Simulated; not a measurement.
# Al2O4H2, a composed functional: a self-consistent calculation at fixed positions

Program: an electronic-structure code (development build), plane waves with its own PAW datasets. The cell matches entry 9017380 of the Crystallography Open Database, at 0.977 times its volume per atom.

## Input

Lengths are in Å, energies in eV and positions fractional. Keys for the starting density, mixing and convergence are left out.

```yaml
crystal:
  lattice:
    - [1.42667946, 6.07182078, 0.0]
    - [1.42667946, -6.07182078, 0.0]
    - [0.0, 0.0, -3.67980119]
  atoms:
    - { symbol: Al, position: [0.6834, 0.3166, 0.75] }
    - { symbol: Al, position: [0.3166, 0.6834, 0.25] }
    - { symbol: O, position: [0.2901, 0.7099, 0.7687] }
    - { symbol: O, position: [0.7099, 0.2901, 0.2687] }
    - { symbol: O, position: [0.0818, 0.9182, 0.7656] }
    - { symbol: O, position: [0.9182, 0.0818, 0.2656] }
    - { symbol: H, position: [0.0202, 0.9798, 0.6196] }
    - { symbol: H, position: [0.9798, 0.0202, 0.1196] }
kpoints:
  mp_grid: { grid: [6, 6, 5], shift: [0.5, 0.5, 0.0] }
magnetization:
  spin_polarized: false
scf:
  occupations: { method: gaussian, width: 0.0477 }
  lower_state_search: "off"
hamiltonian:
  pseudopotentials: { kind: paw }
  xc: { exchange: r2scan, correlation: pbesol }
basis:
  ecutwfc: 500
```

## Result

- Free energy: -3406.6128 eV per cell, -425.8266 eV per atom (its zero depends on the PAW datasets)
- Energy extrapolated to zero smearing: -3406.6128 eV per cell
- Valence electrons: 32
- k-points at the start of the run: 36
- Spin: not polarised

Electrons near each atom are the smooth valence density's integral over a sphere (radii in Å: Al 1.40, O 0.95, H 0.66). The spheres may overlap, only waves up to 11 Å⁻¹ are summed, and the values aren't ionic charges.

| Atom | Electrons |
|---|---|
| Al 1 | 4.06 |
| Al 2 | 4.06 |
| O 3 | 6.00 |
| O 4 | 6.00 |
| O 5 | 6.07 |
| O 6 | 6.07 |
| H 7 | 1.19 |
| H 8 | 1.19 |

Long-wave Fourier components of the smooth valence density, as its integral over the cell times exp(-iG·r), in electrons:

| h k l | d, Å | Re | Im |
|---|---|---|---|
| 1 -1 0 | 6.072 | -5.09 | 0.00 |
| 1 -1 1 | 3.147 | 4.42 | -0.02 |
| 1 -1 -1 | 3.147 | -4.42 | -0.02 |
| 2 -2 0 | 3.036 | 1.43 | 0.00 |
| 0 1 0 | 2.778 | 6.11 | 0.00 |
| 1 0 0 | 2.778 | 6.11 | 0.00 |
| 2 -2 1 | 2.342 | 13.1 | -1.20 |
| 2 -2 -1 | 2.342 | -13.1 | -1.20 |
| 1 -2 0 | 2.332 | 6.20 | 0.00 |
| 2 -1 0 | 2.332 | 6.20 | 0.00 |
| 0 1 1 | 2.217 | -10.4 | 1.07 |
| 0 1 -1 | 2.217 | 10.4 | 1.07 |
| 1 0 1 | 2.217 | 10.4 | -1.07 |
| 1 0 -1 | 2.217 | -10.4 | -1.07 |

This state isn't known to be the ground state.
